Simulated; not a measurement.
# Sr16O15N, r2SCAN: a self-consistent calculation at fixed positions

Program: an electronic-structure code (development build), plane waves with its own PAW datasets. The cell is a crystal's, with a point defect. It was generated, and needn't be a real material.

## Input

Lengths are in Å, energies in eV and positions fractional. Keys for the starting density, mixing and convergence are left out.

```yaml
crystal:
  lattice:
    - [-5.19423443, 5.19423443, 5.19423443]
    - [5.19423443, -5.19423443, 5.19423443]
    - [5.19423443, 5.19423443, -5.19423443]
  atoms:
    - { symbol: Sr, position: [0.003550092, 0.003550092, 0.0] }
    - { symbol: Sr, position: [0.003550092, 0.25, 0.753550092] }
    - { symbol: Sr, position: [0.0, 0.5, 0.5] }
    - { symbol: Sr, position: [0.0, 0.75, 0.25] }
    - { symbol: Sr, position: [0.25, 0.003550092, 0.753550092] }
    - { symbol: Sr, position: [0.25, 0.25, 0.5] }
    - { symbol: Sr, position: [0.25, 0.496449908, 0.246449908] }
    - { symbol: Sr, position: [0.25, 0.75, 0.0] }
    - { symbol: Sr, position: [0.5, 0.0, 0.5] }
    - { symbol: Sr, position: [0.496449908, 0.25, 0.246449908] }
    - { symbol: Sr, position: [0.496449908, 0.496449908, 0.0] }
    - { symbol: Sr, position: [0.5, 0.75, 0.75] }
    - { symbol: Sr, position: [0.75, 0.0, 0.25] }
    - { symbol: Sr, position: [0.75, 0.25, 0.0] }
    - { symbol: Sr, position: [0.75, 0.5, 0.75] }
    - { symbol: Sr, position: [0.75, 0.75, 0.5] }
    - { symbol: O, position: [0.5, 0.5, 0.5] }
    - { symbol: O, position: [0.5, 0.75, 0.25] }
    - { symbol: O, position: [0.5, 0.0, 0.0] }
    - { symbol: O, position: [0.5, 0.25, 0.75] }
    - { symbol: O, position: [0.75, 0.5, 0.25] }
    - { symbol: O, position: [0.75, 0.75, 0.0] }
    - { symbol: O, position: [0.75, 0.0, 0.75] }
    - { symbol: O, position: [0.75, 0.25, 0.5] }
    - { symbol: O, position: [0.0, 0.5, 0.0] }
    - { symbol: O, position: [0.0, 0.75, 0.75] }
    - { symbol: O, position: [0.0, 0.0, 0.5] }
    - { symbol: O, position: [0.0, 0.25, 0.25] }
    - { symbol: O, position: [0.25, 0.5, 0.75] }
    - { symbol: O, position: [0.25, 0.75, 0.5] }
    - { symbol: O, position: [0.25, 0.0, 0.25] }
    - { symbol: "N", position: [0.25, 0.25, 0.0], spin: 1.0 }
kpoints:
  mp_grid: { grid: [3, 3, 3], shift: [0.5, 0.5, 0.5] }
magnetization:
  spin_polarized: true
scf:
  occupations: { method: fermi_dirac }
hamiltonian:
  pseudopotentials: { kind: paw }
  xc: r2scan
basis:
  ecutwfc: 500
```

## Result

- Free energy: -65845.8822 eV per cell, -2057.6838 eV per atom (its zero depends on the PAW datasets)
- Energy extrapolated to zero smearing: -65845.8789 eV per cell
- Valence electrons: 255
- k-points at the start of the run: 14 (the crystal's symmetry wasn't imposed)
- Spin: collinear

Electrons near each atom are the smooth valence density's integral over a sphere (radii in Å: Sr 1.40, O 0.95, N 1.02). The spheres may overlap, only waves up to 11 Å⁻¹ are summed, and the values aren't ionic charges. The spin moments are the program's own, from other spheres that don't overlap.

| Atom | Electrons | Spin moment, μB |
|---|---|---|
| Sr 1 | 8.13 | 0.01 |
| Sr 2 | 8.13 | 0.01 |
| Sr 3 | 8.11 | 0.00 |
| Sr 4 | 8.11 | 0.00 |
| Sr 5 | 8.13 | 0.01 |
| Sr 6 | 8.11 | 0.00 |
| Sr 7 | 8.13 | 0.01 |
| Sr 8 | 8.11 | 0.00 |
| Sr 9 | 8.11 | 0.00 |
| Sr 10 | 8.13 | 0.01 |
| Sr 11 | 8.13 | 0.01 |
| Sr 12 | 8.11 | 0.00 |
| Sr 13 | 8.11 | 0.00 |
| Sr 14 | 8.11 | 0.00 |
| Sr 15 | 8.11 | 0.00 |
| Sr 16 | 8.11 | 0.00 |
| O 17 | 5.65 | 0.00 |
| O 18 | 5.65 | 0.00 |
| O 19 | 5.65 | 0.00 |
| O 20 | 5.65 | 0.00 |
| O 21 | 5.65 | 0.00 |
| O 22 | 5.64 | 0.01 |
| O 23 | 5.65 | 0.00 |
| O 24 | 5.64 | 0.01 |
| O 25 | 5.65 | 0.00 |
| O 26 | 5.65 | 0.00 |
| O 27 | 5.65 | 0.00 |
| O 28 | 5.65 | 0.00 |
| O 29 | 5.65 | 0.00 |
| O 30 | 5.64 | 0.01 |
| O 31 | 5.65 | 0.00 |
| N 32 | 4.70 | 0.76 |

Long-wave Fourier components of the smooth valence density, as its integral over the cell times exp(-iG·r), in electrons:

| h k l | d, Å | Re | Im |
|---|---|---|---|
| 1 0 -1 | 7.346 | 0.00 | 0.33 |
| 1 -1 0 | 7.346 | -0.29 | 0.00 |
| 0 0 1 | 7.346 | -0.33 | 0.00 |
| 0 1 0 | 7.346 | 0.00 | 0.29 |
| 0 1 -1 | 7.346 | 0.00 | 0.29 |
| 1 0 0 | 7.346 | 0.00 | 0.33 |
| 1 1 -1 | 5.194 | 1.07 | 0.00 |
| 1 -1 1 | 5.194 | -1.07 | 0.00 |
| 1 -1 -1 | 5.194 | -1.07 | 0.00 |
| 2 -1 -1 | 4.241 | 0.00 | 0.56 |
| 0 1 1 | 4.241 | 0.00 | 0.56 |
| 0 1 -2 | 4.241 | 0.00 | 0.56 |
| 1 0 -2 | 4.241 | 0.00 | 0.59 |
| 1 1 -2 | 4.241 | 0.56 | 0.00 |

This state isn't known to be the ground state.
